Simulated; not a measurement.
# Y2C2I2, PBE: a self-consistent calculation at fixed positions

Program: an electronic-structure code (development build), plane waves with its own PAW datasets. The cell is strained, with displaced atoms. It was generated, and needn't be a real material.

## Input

Lengths are in Å, energies in eV and positions fractional. Keys for the starting density, mixing and convergence are left out.

```yaml
crystal:
  lattice:
    - [-0.022611, 3.733117, 0.018142]
    - [3.487044, -1.887538, -0.028014]
    - [0.579412, -0.051961, -9.979218]
  atoms:
    - { symbol: "Y", position: [0.122945, 0.290119, 0.864509] }
    - { symbol: "Y", position: [0.867885, 0.733814, 0.144713] }
    - { symbol: C, position: [0.442413, 0.879701, 0.958421] }
    - { symbol: C, position: [0.588091, 0.147976, 0.029802] }
    - { symbol: I, position: [0.184798, 0.350235, 0.324311] }
    - { symbol: I, position: [0.832444, 0.65114, 0.669518] }
kpoints:
  mp_grid: { grid: [6, 5, 2], shift: [0.5, 0.0, 0.0] }
magnetization:
  spin_polarized: false
scf:
  occupations: { method: fermi_dirac }
  lower_state_search: "off"
hamiltonian:
  pseudopotentials: { kind: paw }
  xc: pbe
basis:
  ecutwfc: 420
```

## Result

- Free energy: -23228.9047 eV per cell, -3871.4841 eV per atom (its zero depends on the PAW datasets)
- Energy extrapolated to zero smearing: -23228.8856 eV per cell
- Valence electrons: 64
- k-points at the start of the run: 30
- Spin: not polarised

Electrons near each atom are the smooth valence density's integral over a sphere (radii in Å: Y 1.40, C 1.06, I 1.40). The spheres may overlap, only waves up to 11 Å⁻¹ are summed, and the values aren't ionic charges.

| Atom | Electrons |
|---|---|
| Y 1 | 9.14 |
| Y 2 | 9.10 |
| C 3 | 4.55 |
| C 4 | 4.54 |
| I 5 | 15.28 |
| I 6 | 15.23 |

Long-wave Fourier components of the smooth valence density, as its integral over the cell times exp(-iG·r), in electrons:

| h k l | d, Å | Re | Im |
|---|---|---|---|
| 0 0 1 | 9.976 | 5.29 | -0.37 |
| 0 0 2 | 4.988 | -12.5 | -0.01 |
| 0 1 0 | 3.469 | -12.0 | -0.10 |
| 0 1 1 | 3.342 | 0.15 | -1.06 |
| 0 0 3 | 3.325 | 15.6 | 2.64 |
| 1 -1 0 | 3.303 | 12.0 | 0.26 |
| 1 0 0 | 3.272 | 13.1 | 0.16 |
| 0 1 -1 | 3.214 | 15.5 | -0.57 |
| 1 -1 -1 | 3.172 | -14.2 | 3.17 |
| 1 0 1 | 3.128 | -13.8 | 0.96 |
| 1 -1 1 | 3.100 | 4.09 | -0.71 |
| 1 0 -1 | 3.089 | 6.06 | -0.32 |
| 0 1 2 | 2.936 | 31.1 | -0.69 |
| 1 -1 -2 | 2.804 | 12.6 | 0.54 |

This state isn't known to be the ground state.
